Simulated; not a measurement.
# NiLiIn2, PBE: a self-consistent calculation at fixed positions

Program: an electronic-structure code (development build), plane waves with its own PAW datasets. The cell is disordered. It was generated, and needn't be a real material.

## Input

Lengths are in Å, energies in eV and positions fractional. Keys for the starting density, mixing and convergence are left out.

```yaml
crystal:
  lattice:
    - [3.821821, -1.169269, -0.101553]
    - [0.099812, 4.624783, -0.874944]
    - [0.580528, 0.897463, 3.46913]
  atoms:
    - { symbol: Ni, position: [0.138078, 0.301116, 0.199063] }
    - { symbol: Li, position: [0.796746, 0.78178, 0.171566] }
    - { symbol: In, position: [0.230277, 0.700687, 0.65766] }
    - { symbol: In, position: [0.583796, 0.266416, 0.678854] }
kpoints:
  mp_grid: { grid: [5, 4, 5], shift: [0.5, 0.0, 0.0] }
magnetization:
  spin_polarized: false
scf:
  occupations: { method: fermi_dirac }
  lower_state_search: "off"
hamiltonian:
  pseudopotentials: { kind: paw }
  xc: pbe
basis:
  ecutwfc: 420
```

## Result

- Free energy: -17239.5220 eV per cell, -4309.8805 eV per atom (its zero depends on the PAW datasets)
- Energy extrapolated to zero smearing: -17239.4911 eV per cell
- Valence electrons: 47
- k-points at the start of the run: 51
- Spin: not polarised

Electrons near each atom are the smooth valence density's integral over a sphere (radii in Å: Ni 1.38, Li 1.40, In 1.40). The spheres may overlap, only waves up to 11 Å⁻¹ are summed, and the values aren't ionic charges.

| Atom | Electrons |
|---|---|
| Ni 1 | 17.64 |
| Li 2 | 2.96 |
| In 3 | 11.74 |
| In 4 | 11.70 |

Long-wave Fourier components of the smooth valence density, as its integral over the cell times exp(-iG·r), in electrons:

| h k l | d, Å | Re | Im |
|---|---|---|---|
| 0 1 0 | 4.526 | -8.60 | -13.1 |
| 1 0 0 | 3.846 | 3.62 | -13.9 |
| 0 0 1 | 3.611 | -2.94 | -0.68 |
| 1 -1 0 | 3.416 | -2.21 | 6.04 |
| 0 1 1 | 2.950 | -9.46 | -2.67 |
| 1 0 1 | 2.740 | -0.33 | -13.2 |
| 0 1 -1 | 2.711 | 9.74 | -4.92 |
| 1 1 0 | 2.607 | -3.41 | 4.22 |
| 1 0 -1 | 2.537 | 9.88 | 12.2 |
| 1 -1 1 | 2.485 | 21.2 | -9.87 |
| 1 -1 -1 | 2.477 | -6.71 | 19.9 |
| 0 2 0 | 2.263 | -20.6 | 5.46 |
| 1 -2 0 | 2.228 | -3.18 | 4.05 |
| 1 1 1 | 2.224 | -17.3 | 14.1 |

This state isn't known to be the ground state.
